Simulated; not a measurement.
# Si2Al2C, r2SCAN: a self-consistent calculation at fixed positions

Program: an electronic-structure code (development build), plane waves with its own PAW datasets. The cell is a known structure type with other elements put in, at an estimated volume. It was generated, and needn't be a real material.

## Input

Lengths are in Å, energies in eV and positions fractional. Keys for the starting density, mixing and convergence are left out.

```yaml
crystal:
  lattice:
    - [1.530054, 2.650125, 0.0]
    - [-1.530054, 2.650125, 0.0]
    - [0.0, -1.76675, 7.933785]
  atoms:
    - { symbol: Si, position: [0.374, 0.374, 0.122] }
    - { symbol: Si, position: [0.626, 0.626, 0.878] }
    - { symbol: Al, position: [0.23, 0.23, 0.69] }
    - { symbol: Al, position: [0.77, 0.77, 0.31] }
    - { symbol: C, position: [0.0, 0.0, 0.0] }
kpoints:
  mp_grid: { grid: [7, 7, 3], shift: [0.0, 0.0, 0.5] }
magnetization:
  spin_polarized: false
scf:
  occupations: { method: cold, width: 0.0122 }
  lower_state_search: "off"
hamiltonian:
  pseudopotentials: { kind: paw }
  xc: r2scan
basis:
  ecutwfc: 500
```

## Result

- Free energy: -2604.7013 eV per cell, -520.9403 eV per atom (its zero depends on the PAW datasets)
- Energy extrapolated to zero smearing: -2604.7013 eV per cell
- Valence electrons: 18
- k-points at the start of the run: 44
- Spin: not polarised

Electrons near each atom are the smooth valence density's integral over a sphere (radii in Å: Si 1.40, Al 1.40, C 1.06). The spheres may overlap, only waves up to 11 Å⁻¹ are summed, and the values aren't ionic charges.

| Atom | Electrons |
|---|---|
| Si 1 | 4.42 |
| Si 2 | 4.42 |
| Al 3 | 2.43 |
| Al 4 | 2.43 |
| C 5 | 4.18 |

Long-wave Fourier components of the smooth valence density, as its integral over the cell times exp(-iG·r), in electrons:

| h k l | d, Å | Re | Im |
|---|---|---|---|
| 0 0 1 | 7.934 | 6.71 | 0.00 |
| 0 0 2 | 3.967 | 1.11 | 0.00 |
| 0 0 3 | 2.645 | 1.18 | 0.00 |
| 0 1 0 | 2.634 | 1.11 | 0.00 |
| 1 0 0 | 2.634 | 1.11 | 0.00 |
| 1 1 -1 | 2.634 | 1.12 | 0.00 |
| 0 1 -1 | 2.587 | 1.66 | 0.00 |
| 1 0 -1 | 2.587 | 1.66 | 0.00 |
| 1 1 0 | 2.587 | 1.66 | 0.00 |
| 0 1 1 | 2.421 | 1.09 | 0.00 |
| 1 0 1 | 2.421 | 1.09 | 0.00 |
| 1 1 -2 | 2.421 | 1.08 | 0.00 |
| 0 1 -2 | 2.316 | 2.12 | 0.00 |
| 1 0 -2 | 2.316 | 2.12 | 0.00 |

This state isn't known to be the ground state.
